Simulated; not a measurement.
# SiNb4S8, PBE: a self-consistent calculation at fixed positions

Program: an electronic-structure code (development build), plane waves with its own PAW datasets. The cell is a known structure type with other elements put in, then strained and with its atoms displaced. It was generated, and needn't be a real material.

## Input

Lengths are in Å, energies in eV and positions fractional. Keys for the starting density, mixing and convergence are left out.

```yaml
crystal:
  lattice:
    - [-0.129323, 5.07875, 5.055102]
    - [4.91795, -0.064821, 4.9906]
    - [4.832497, 4.928796, 0.020632]
  atoms:
    - { symbol: Si, position: [0.043632, 0.975282, 0.969975] }
    - { symbol: Nb, position: [0.60749, 0.568745, 0.628649] }
    - { symbol: Nb, position: [0.129837, 0.604547, 0.610134] }
    - { symbol: Nb, position: [0.593952, 0.575525, 0.211448] }
    - { symbol: Nb, position: [0.632565, 0.172665, 0.600367] }
    - { symbol: S, position: [0.306224, 0.354939, 0.427694] }
    - { symbol: S, position: [0.909319, 0.377233, 0.338387] }
    - { symbol: S, position: [0.421166, 0.325392, 0.900836] }
    - { symbol: S, position: [0.348279, 0.882302, 0.37377] }
    - { symbol: S, position: [0.876788, 0.878495, 0.871613] }
    - { symbol: S, position: [0.388838, 0.858576, 0.861243] }
    - { symbol: S, position: [0.861892, 0.852996, 0.402954] }
    - { symbol: S, position: [0.900992, 0.400586, 0.854622] }
kpoints:
  mp_grid: { grid: [3, 3, 3], shift: [0.0, 0.0, 0.0] }
magnetization:
  spin_polarized: false
scf:
  occupations: { method: fermi_dirac }
  lower_state_search: "off"
hamiltonian:
  pseudopotentials: { kind: paw }
  xc: pbe
basis:
  ecutwfc: 420
```

## Result

- Free energy: -26070.6537 eV per cell, -2005.4349 eV per atom (its zero depends on the PAW datasets)
- Energy extrapolated to zero smearing: -26070.5881 eV per cell
- Valence electrons: 104
- k-points at the start of the run: 14
- Spin: not polarised

Electrons near each atom are the smooth valence density's integral over a sphere (radii in Å: Si 1.40, Nb 1.40, S 1.32). The spheres may overlap, only waves up to 11 Å⁻¹ are summed, and the values aren't ionic charges.

| Atom | Electrons |
|---|---|
| Si 1 | 3.70 |
| Nb 2 | 11.60 |
| Nb 3 | 11.83 |
| Nb 4 | 11.46 |
| Nb 5 | 11.55 |
| S 6 | 5.58 |
| S 7 | 5.53 |
| S 8 | 5.64 |
| S 9 | 5.41 |
| S 10 | 5.52 |
| S 11 | 5.55 |
| S 12 | 5.45 |
| S 13 | 5.61 |

Long-wave Fourier components of the smooth valence density, as its integral over the cell times exp(-iG·r), in electrons:

| h k l | d, Å | Re | Im |
|---|---|---|---|
| 1 0 0 | 5.900 | -12.4 | 10.6 |
| 0 1 0 | 5.801 | -19.5 | 6.55 |
| 1 1 1 | 5.699 | -15.8 | -10.8 |
| 0 0 1 | 5.669 | -19.8 | 12.0 |
| 1 0 1 | 5.032 | 3.79 | -0.41 |
| 1 1 0 | 5.012 | 9.15 | 0.92 |
| 0 1 1 | 4.936 | 10.8 | 1.01 |
| 1 -1 0 | 3.602 | 0.76 | -4.84 |
| 2 1 1 | 3.581 | 2.42 | -9.16 |
| 1 0 -1 | 3.532 | 2.55 | -2.32 |
| 0 1 -1 | 3.522 | 4.74 | -0.17 |
| 1 2 1 | 3.502 | 4.27 | 4.78 |
| 1 1 2 | 3.451 | 3.05 | 6.76 |
| 2 0 1 | 3.081 | 11.8 | 14.8 |

This state isn't known to be the ground state.
